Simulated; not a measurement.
# YB2Ru3, r2SCAN: a self-consistent calculation at fixed positions

Program: an electronic-structure code (development build), plane waves with its own PAW datasets. The cell matches entry 1510826 of the Crystallography Open Database, at 1.036 times its volume per atom.

## Input

Lengths are in Å, energies in eV and positions fractional. Keys for the starting density, mixing and convergence are left out.

```yaml
crystal:
  lattice:
    - [5.545981, 0.0, 0.0]
    - [-2.77299, 4.802965, 0.0]
    - [0.0, 0.0, 3.063899]
  atoms:
    - { symbol: "Y", position: [0.0, 0.0, 0.0] }
    - { symbol: B, position: [0.3333, 0.6667, 0.0] }
    - { symbol: B, position: [0.6666, 0.3333, 0.0] }
    - { symbol: Ru, position: [0.5, 0.0, 0.5] }
    - { symbol: Ru, position: [0.5, 0.5, 0.5] }
    - { symbol: Ru, position: [0.0, 0.5, 0.5] }
kpoints:
  mp_grid: { grid: [4, 4, 6], shift: [0.0, 0.0, 0.5] }
magnetization:
  spin_polarized: false
scf:
  occupations: { method: fermi_dirac, width: 0.0346 }
  lower_state_search: "off"
hamiltonian:
  pseudopotentials: { kind: paw }
  xc: r2scan
basis:
  ecutwfc: 500
```

## Result

- Free energy: -21847.8673 eV per cell, -3641.3112 eV per atom (its zero depends on the PAW datasets)
- Energy extrapolated to zero smearing: -21847.8583 eV per cell
- Valence electrons: 65
- k-points at the start of the run: 21
- Spin: not polarised

Electrons near each atom are the smooth valence density's integral over a sphere (radii in Å: Y 1.40, B 1.15, Ru 1.40). The spheres may overlap, only waves up to 11 Å⁻¹ are summed, and the values aren't ionic charges.

| Atom | Electrons |
|---|---|
| Y 1 | 8.89 |
| B 2 | 3.06 |
| B 3 | 3.06 |
| Ru 4 | 15.44 |
| Ru 5 | 15.44 |
| Ru 6 | 15.44 |

Long-wave Fourier components of the smooth valence density, as its integral over the cell times exp(-iG·r), in electrons:

| h k l | d, Å | Re | Im |
|---|---|---|---|
| 0 1 0 | 4.803 | -7.32 | 0.00 |
| 1 0 0 | 4.803 | -7.32 | 0.00 |
| 1 -1 0 | 4.803 | -7.32 | 0.00 |
| 0 0 1 | 3.064 | -21.3 | 0.00 |
| 1 1 0 | 2.773 | -2.01 | 0.00 |
| 1 -2 0 | 2.773 | -2.01 | 0.00 |
| 2 -1 0 | 2.773 | -2.01 | 0.00 |
| 0 1 1 | 2.583 | 11.5 | 0.00 |
| 0 1 -1 | 2.583 | 11.5 | 0.00 |
| 1 0 1 | 2.583 | 11.5 | 0.00 |
| 1 0 -1 | 2.583 | 11.5 | 0.00 |
| 1 -1 1 | 2.583 | 11.5 | 0.00 |
| 1 -1 -1 | 2.583 | 11.5 | 0.00 |
| 0 2 0 | 2.401 | 25.5 | 0.00 |

This state isn't known to be the ground state.
